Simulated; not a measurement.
# Er2H4, PBE: a self-consistent calculation at fixed positions

Program: an electronic-structure code (development build), plane waves with its own PAW datasets. The cell is strained, with displaced atoms. It was generated, and needn't be a real material.

## Input

Lengths are in Å, energies in eV and positions fractional. Keys for the starting density, mixing and convergence are left out.

```yaml
crystal:
  lattice:
    - [-2.540558, 5.235743, 2.561253]
    - [2.663271, 0.047353, 2.58926]
    - [2.661345, 2.653625, 0.04928]
  atoms:
    - { symbol: Er, position: [0.995089, 0.974732, 0.013979], spin: 3.0 }
    - { symbol: Er, position: [0.496582, 0.44643, 0.043618], spin: 3.0 }
    - { symbol: H, position: [0.120972, 0.409238, 0.259006] }
    - { symbol: H, position: [0.597432, 0.90601, 0.210007] }
    - { symbol: H, position: [0.385617, 0.102431, 0.721689] }
    - { symbol: H, position: [0.857791, 0.557713, 0.784064] }
kpoints:
  mp_grid: { grid: [3, 6, 6], shift: [0.0, 0.0, 0.5] }
magnetization:
  spin_polarized: true
scf:
  occupations: { method: fermi_dirac }
hamiltonian:
  pseudopotentials: { kind: paw }
  xc: pbe
basis:
  ecutwfc: 420
```

## Result

- Free energy: -24241.4113 eV per cell, -4040.2352 eV per atom (its zero depends on the PAW datasets)
- Energy extrapolated to zero smearing: -24241.2916 eV per cell
- Valence electrons: 48
- k-points at the start of the run: 54
- Spin: collinear
- Total spin moment of the cell: about 5.2 μB

Electrons near each atom are the smooth valence density's integral over a sphere (radii in Å: Er 1.40, H 0.66). The spheres may overlap, only waves up to 11 Å⁻¹ are summed, and the values aren't ionic charges. The spin moments are the program's own, from other spheres that don't overlap.

| Atom | Electrons | Spin moment, μB |
|---|---|---|
| Er 1 | 19.94 | 2.51 |
| Er 2 | 20.02 | 2.53 |
| H 3 | 0.70 | 0.00 |
| H 4 | 0.71 | 0.00 |
| H 5 | 0.70 | 0.00 |
| H 6 | 0.69 | 0.00 |

Long-wave Fourier components of the smooth valence density, as its integral over the cell times exp(-iG·r), in electrons:

| h k l | d, Å | Re | Im |
|---|---|---|---|
| 1 0 0 | 5.946 | -0.23 | 0.19 |
| 0 1 1 | 3.209 | 0.14 | 0.35 |
| 1 0 1 | 3.157 | 0.28 | 3.23 |
| 0 1 0 | 3.102 | 0.53 | -2.73 |
| 1 1 1 | 3.067 | 29.7 | 2.75 |
| 1 -1 0 | 2.995 | 27.2 | -6.31 |
| 0 0 1 | 2.990 | 28.4 | -5.17 |
| 2 0 0 | 2.973 | 29.0 | 1.53 |
| 1 -1 -1 | 2.631 | 23.7 | -1.03 |
| 2 0 1 | 2.623 | 23.4 | -3.81 |
| 1 1 0 | 2.557 | 22.2 | 6.73 |
| 2 1 1 | 2.411 | 0.33 | 0.20 |
| 2 -1 0 | 2.386 | 0.67 | 2.28 |
| 1 0 -1 | 2.357 | 0.61 | -1.73 |

This state isn't known to be the ground state. An open f shell has many self-consistent states, and a run often ends in a higher one.
